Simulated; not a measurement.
# LaBi2O4I, a composed functional: a self-consistent calculation at fixed positions

Program: an electronic-structure code (development build), plane waves with its own PAW datasets. The cell is strained, with displaced atoms. It was generated, and needn't be a real material.

## Input

Lengths are in Å, energies in eV and positions fractional. Keys for the starting density, mixing and convergence are left out.

```yaml
crystal:
  lattice:
    - [3.991192, -0.058473, 0.036206]
    - [-0.058473, 4.07966, 0.017611]
    - [0.087379, 0.042503, 9.768228]
  atoms:
    - { symbol: La, position: [0.012379, 0.005624, 0.99732] }
    - { symbol: Bi, position: [0.499006, 0.510494, 0.735451] }
    - { symbol: Bi, position: [0.502045, 0.508664, 0.274503] }
    - { symbol: O, position: [0.49875, 0.995176, 0.838614] }
    - { symbol: O, position: [0.007631, 0.492894, 0.84772] }
    - { symbol: O, position: [0.502589, 0.002197, 0.14129] }
    - { symbol: O, position: [0.993529, 0.506824, 0.161637] }
    - { symbol: I, position: [0.996786, 0.025735, 0.497651] }
kpoints:
  mp_grid: { grid: [3, 3, 1], shift: [0, 0, 0] }
magnetization:
  spin_polarized: false
scf:
  occupations: { method: gaussian, width: 0.1708 }
hamiltonian:
  pseudopotentials: { kind: paw }
  xc:
    exchange: pbe
    correlation: pbe
    exx: { coeff: 0.108, omega: 0.302 }
basis:
  ecutwfc: 420
```

## Result

The hybrid ran on the mesh above. Its free energy and density were then corrected to a 5×5×2 mesh, by adding the change that a PBE run showed between the two meshes.

- Free energy: -40837.2559 eV per cell, -5104.6570 eV per atom (its zero depends on the PAW datasets)
- Valence electrons: 82
- k-points at the start of the run: 5
- Spin: not polarised

Electrons near each atom are the smooth valence density's integral over a sphere (radii in Å: La 1.40, Bi 1.40, O 0.95, I 1.40). The spheres may overlap, only waves up to 11 Å⁻¹ are summed, and the values aren't ionic charges.

| Atom | Electrons |
|---|---|
| La 1 | 8.20 |
| Bi 2 | 12.65 |
| Bi 3 | 12.57 |
| O 4 | 5.67 |
| O 5 | 5.67 |
| O 6 | 5.63 |
| O 7 | 5.65 |
| I 8 | 15.12 |

Long-wave Fourier components of the smooth valence density, as the integral over the cell of the density times exp(-iG·r), in electrons:

| h k l | d, Å | Re | Im |
|---|---|---|---|
| 0 0 1 | 9.767 | 3.66 | 0.26 |
| 0 0 2 | 4.883 | -8.76 | 1.76 |
| 0 1 0 | 4.078 | -1.49 | -0.96 |
| 1 0 0 | 3.990 | -1.42 | -0.14 |
| 0 1 1 | 3.776 | -3.44 | 2.04 |
| 0 1 -1 | 3.751 | -3.55 | 1.22 |
| 1 0 1 | 3.717 | -3.62 | -1.40 |
| 1 0 -1 | 3.670 | -4.90 | 0.04 |
| 0 0 3 | 3.256 | -18.5 | -1.75 |
| 0 1 2 | 3.144 | 31.4 | -3.98 |
| 1 0 2 | 3.118 | 30.3 | -0.09 |
| 0 1 -2 | 3.116 | 30.8 | -1.72 |
| 1 0 -2 | 3.062 | 28.8 | -0.26 |
| 1 -1 0 | 2.894 | 10.7 | 2.61 |

This state isn't known to be the ground state.
